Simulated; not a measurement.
# Ag2O2AsK5, PBE: a self-consistent calculation at fixed positions

Program: an electronic-structure code (development build), plane waves with its own PAW datasets. The cell is a crystal's, with a point defect. It was generated, and needn't be a real material.

## Input

Lengths are in Å, energies in eV and positions fractional. Keys for the starting density, mixing and convergence are left out.

```yaml
crystal:
  lattice:
    - [5.155044, 0.000818, -4.940628]
    - [-0.003307, 5.089491, -0.004125]
    - [5.286459, -0.007432, 5.072044]
  atoms:
    - { symbol: Ag, position: [0.017872, 0.052792, 0.029664] }
    - { symbol: Ag, position: [0.486692, 0.92989, 0.450594] }
    - { symbol: O, position: [0.02291, 0.522658, 0.506434] }
    - { symbol: O, position: [0.523149, 0.505407, 0.999766] }
    - { symbol: As, position: [0.29711, 0.514311, 0.230669] }
    - { symbol: K, position: [0.774686, 0.545348, 0.715061] }
    - { symbol: K, position: [0.216947, 0.469403, 0.701083] }
    - { symbol: K, position: [0.765523, 0.505248, 0.206149] }
    - { symbol: K, position: [0.992943, 0.987036, 0.520796] }
    - { symbol: K, position: [0.512277, 0.013424, 0.027475] }
kpoints:
  mp_grid: { grid: [3, 4, 3], shift: [0.5, 0.0, 0.0] }
magnetization:
  spin_polarized: false
scf:
  occupations: { method: fermi_dirac }
  lower_state_search: "off"
hamiltonian:
  pseudopotentials: { kind: paw }
  xc: pbe
basis:
  ecutwfc: 420
```

## Result

- Free energy: -28858.9116 eV per cell, -2885.8912 eV per atom (its zero depends on the PAW datasets)
- Energy extrapolated to zero smearing: -28858.8472 eV per cell
- Valence electrons: 110
- k-points at the start of the run: 19
- Spin: not polarised

Electrons near each atom are the smooth valence density's integral over a sphere (radii in Å: Ag 1.40, O 0.95, As 1.40, K 1.40). The spheres may overlap, only waves up to 11 Å⁻¹ are summed, and the values aren't ionic charges.

| Atom | Electrons |
|---|---|
| Ag 1 | 17.95 |
| Ag 2 | 17.94 |
| O 3 | 5.62 |
| O 4 | 5.52 |
| As 5 | 13.58 |
| K 6 | 7.96 |
| K 7 | 8.12 |
| K 8 | 7.94 |
| K 9 | 7.93 |
| K 10 | 7.92 |

Long-wave Fourier components of the smooth valence density, as its integral over the cell times exp(-iG·r), in electrons:

| h k l | d, Å | Re | Im |
|---|---|---|---|
| 0 0 1 | 7.320 | 0.20 | -14.9 |
| 1 0 0 | 7.134 | -0.40 | -7.86 |
| 1 0 1 | 5.219 | -0.93 | 12.3 |
| 0 1 0 | 5.090 | -0.63 | 4.62 |
| 1 0 -1 | 5.005 | 11.7 | -7.37 |
| 0 1 -1 | 4.183 | -0.40 | -11.1 |
| 0 1 1 | 4.175 | 2.72 | -14.0 |
| 1 1 0 | 4.144 | -0.91 | -6.94 |
| 1 -1 0 | 4.143 | 3.27 | 13.1 |
| 0 0 2 | 3.660 | 20.6 | -12.4 |
| 1 -1 1 | 3.646 | 32.3 | -0.91 |
| 1 1 1 | 3.642 | 25.8 | -7.22 |
| 1 1 -1 | 3.571 | 23.1 | 2.81 |
| 2 0 0 | 3.567 | 23.4 | 2.70 |

This state isn't known to be the ground state.
